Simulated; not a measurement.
# Pd2EuSi2, PBE +U: a self-consistent calculation at fixed positions

Program: an electronic-structure code (development build), plane waves with its own PAW datasets. The cell is a known structure type with other elements put in, at an estimated volume. It was generated, and needn't be a real material.

## Input

Lengths are in Å, energies in eV and positions fractional. Keys for the starting density, mixing and convergence are left out.

```yaml
crystal:
  lattice:
    - [0.0, 4.17629974, 0.0]
    - [4.17629974, 0.0, 0.0]
    - [2.08814938, 2.08814938, -4.94540748]
  atoms:
    - { symbol: Pd, position: [0.75, 0.25, 0.5] }
    - { symbol: Pd, position: [0.25, 0.75, 0.5] }
    - { symbol: Eu, position: [0.0, 0.0, 0.0] }
    - { symbol: Si, position: [0.38, 0.38, 0.24] }
    - { symbol: Si, position: [0.62, 0.62, 0.76] }
kpoints:
  mp_grid: { grid: [5, 5, 4], shift: [0.0, 0.0, 0.0] }
magnetization:
  spin_polarized: true
scf:
  occupations: { method: fermi_dirac, width: 0.0266 }
hamiltonian:
  pseudopotentials: { kind: paw }
  xc: pbe
  hubbard:
    projectors: all-electron-ortho-atomic
    sites:
      - { species: Eu, l: f, u_eff: 6.39 }
      - { species: Pd, l: d, u_eff: 2.65 }
basis:
  ecutwfc: 420
```

## Result

- Free energy: -23985.4835 eV per cell, -4797.0967 eV per atom (its zero depends on the PAW datasets)
- Energy extrapolated to zero smearing: -23985.4793 eV per cell
- Valence electrons: 61
- k-points at the start of the run: 33
- Spin: collinear
- Total spin moment of the cell: about 7.1 μB

Electrons near each atom are the smooth valence density's integral over a sphere (radii in Å: Pd 1.40, Eu 1.40, Si 1.40). The spheres may overlap, only waves up to 11 Å⁻¹ are summed, and the values aren't ionic charges. The spin moments are the program's own, from other spheres that don't overlap.

| Atom | Electrons | Spin moment, μB |
|---|---|---|
| Pd 1 | 17.60 | 0.02 |
| Pd 2 | 17.60 | 0.02 |
| Eu 3 | 14.93 | 6.88 |
| Si 4 | 3.65 | 0.00 |
| Si 5 | 3.65 | 0.00 |

Long-wave Fourier components of the smooth valence density, as its integral over the cell times exp(-iG·r), in electrons:

| h k l | d, Å | Re | Im |
|---|---|---|---|
| 0 0 1 | 4.945 | -16.6 | 0.00 |
| 1 0 1 | 3.847 | 9.08 | 0.00 |
| 0 1 0 | 3.847 | 9.09 | 0.00 |
| 0 1 1 | 3.847 | 9.08 | 0.00 |
| 1 0 0 | 3.847 | 9.09 | 0.00 |
| 1 1 1 | 2.953 | -11.4 | 0.00 |
| 1 -1 0 | 2.953 | -11.4 | 0.00 |
| 0 1 2 | 2.588 | 9.22 | 0.00 |
| 0 1 -1 | 2.588 | 9.22 | 0.00 |
| 1 0 2 | 2.588 | 9.22 | 0.00 |
| 1 0 -1 | 2.588 | 9.22 | 0.00 |
| 1 1 0 | 2.535 | 28.4 | 0.00 |
| 1 1 2 | 2.535 | 28.4 | 0.00 |
| 1 -1 1 | 2.535 | 28.4 | 0.00 |

This state isn't known to be the ground state.
